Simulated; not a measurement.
# Fe4O8H4, PBE +U: a self-consistent calculation at fixed positions

Program: an electronic-structure code (development build), plane waves with its own PAW datasets. The cell is a known structure type with other elements put in, at an estimated volume. It was generated, and needn't be a real material.

## Input

Lengths are in Å, energies in eV and positions fractional. Keys for the starting density, mixing and convergence are left out.

```yaml
crystal:
  lattice:
    - [3.05690565, 0.0, 0.0]
    - [3.05690565, -12.47655627, 0.0]
    - [0.0, 0.0, -3.85946785]
  atoms:
    - { symbol: Fe, position: [0.686, 0.314, 0.75], spin: 4.0 }
    - { symbol: Fe, position: [0.686, 0.814, 0.75], spin: 4.0 }
    - { symbol: Fe, position: [0.314, 0.186, 0.25], spin: -4.0 }
    - { symbol: Fe, position: [0.314, 0.686, 0.25], spin: -4.0 }
    - { symbol: O, position: [0.2852, 0.2148, 0.7074] }
    - { symbol: O, position: [0.2852, 0.7148, 0.7074] }
    - { symbol: O, position: [0.7148, 0.2852, 0.2074] }
    - { symbol: O, position: [0.7148, 0.7852, 0.2074] }
    - { symbol: O, position: [0.0738, 0.4262, 0.7098] }
    - { symbol: O, position: [0.0738, 0.9262, 0.7098] }
    - { symbol: O, position: [0.9262, 0.0738, 0.2098] }
    - { symbol: O, position: [0.9262, 0.5738, 0.2098] }
    - { symbol: H, position: [0.005434, 0.4945655, 0.59239] }
    - { symbol: H, position: [0.005434, 0.9945655, 0.59239] }
    - { symbol: H, position: [0.994566, 0.0054345, 0.09239] }
    - { symbol: H, position: [0.994566, 0.5054345, 0.09239] }
kpoints:
  mp_grid: { grid: [6, 2, 5], shift: [0.5, 0.0, 0.5] }
magnetization:
  spin_polarized: true
scf:
  occupations: { method: fermi_dirac }
hamiltonian:
  pseudopotentials: { kind: paw }
  xc: pbe
  hubbard:
    projectors: all-electron-ortho-atomic
    sites: [{ species: Fe, l: d, u_eff: 3.33 }]
basis:
  ecutwfc: 420
```

## Result

- Free energy: -22515.4522 eV per cell, -1407.2158 eV per atom (its zero depends on the PAW datasets)
- Energy extrapolated to zero smearing: -22515.4504 eV per cell
- Valence electrons: 116
- k-points at the start of the run: 30
- Spin: collinear
- Total spin moment of the cell: about 0.0 μB

Electrons near each atom are the smooth valence density's integral over a sphere (radii in Å: Fe 1.40, O 0.95, H 0.66). The spheres may overlap, only waves up to 11 Å⁻¹ are summed, and the values aren't ionic charges. The spin moments are the program's own, from other spheres that don't overlap.

| Atom | Electrons | Spin moment, μB |
|---|---|---|
| Fe 1 | 16.11 | 3.68 |
| Fe 2 | 16.11 | 3.68 |
| Fe 3 | 16.11 | -3.68 |
| Fe 4 | 16.11 | -3.68 |
| O 5 | 5.84 | -0.01 |
| O 6 | 5.84 | -0.01 |
| O 7 | 5.84 | 0.01 |
| O 8 | 5.84 | 0.01 |
| O 9 | 5.87 | 0.07 |
| O 10 | 5.87 | 0.07 |
| O 11 | 5.87 | -0.07 |
| O 12 | 5.87 | -0.07 |
| H 13 | 1.06 | 0.00 |
| H 14 | 1.06 | 0.00 |
| H 15 | 1.06 | 0.00 |
| H 16 | 1.06 | 0.00 |

Long-wave Fourier components of the smooth valence density, as its integral over the cell times exp(-iG·r), in electrons:

| h k l | d, Å | Re | Im |
|---|---|---|---|
| 0 2 0 | 6.238 | -43.4 | 0.00 |
| 0 2 1 | 3.282 | -40.6 | -1.86 |
| 0 2 -1 | 3.282 | 40.6 | -1.86 |
| 0 4 0 | 3.119 | 6.89 | 0.00 |
| 1 0 0 | 2.969 | -3.18 | 0.00 |
| 1 2 0 | 2.969 | -3.18 | 0.00 |
| 1 4 0 | 2.463 | 50.9 | 0.00 |
| 1 -2 0 | 2.463 | 50.9 | 0.00 |
| 0 4 1 | 2.426 | 13.3 | -7.01 |
| 0 4 -1 | 2.426 | -13.3 | -7.01 |
| 1 0 1 | 2.353 | -14.8 | 5.65 |
| 1 0 -1 | 2.353 | 14.8 | 5.65 |
| 1 2 1 | 2.353 | 14.8 | -5.65 |
| 1 2 -1 | 2.353 | -14.8 | -5.65 |

This state isn't known to be the ground state.
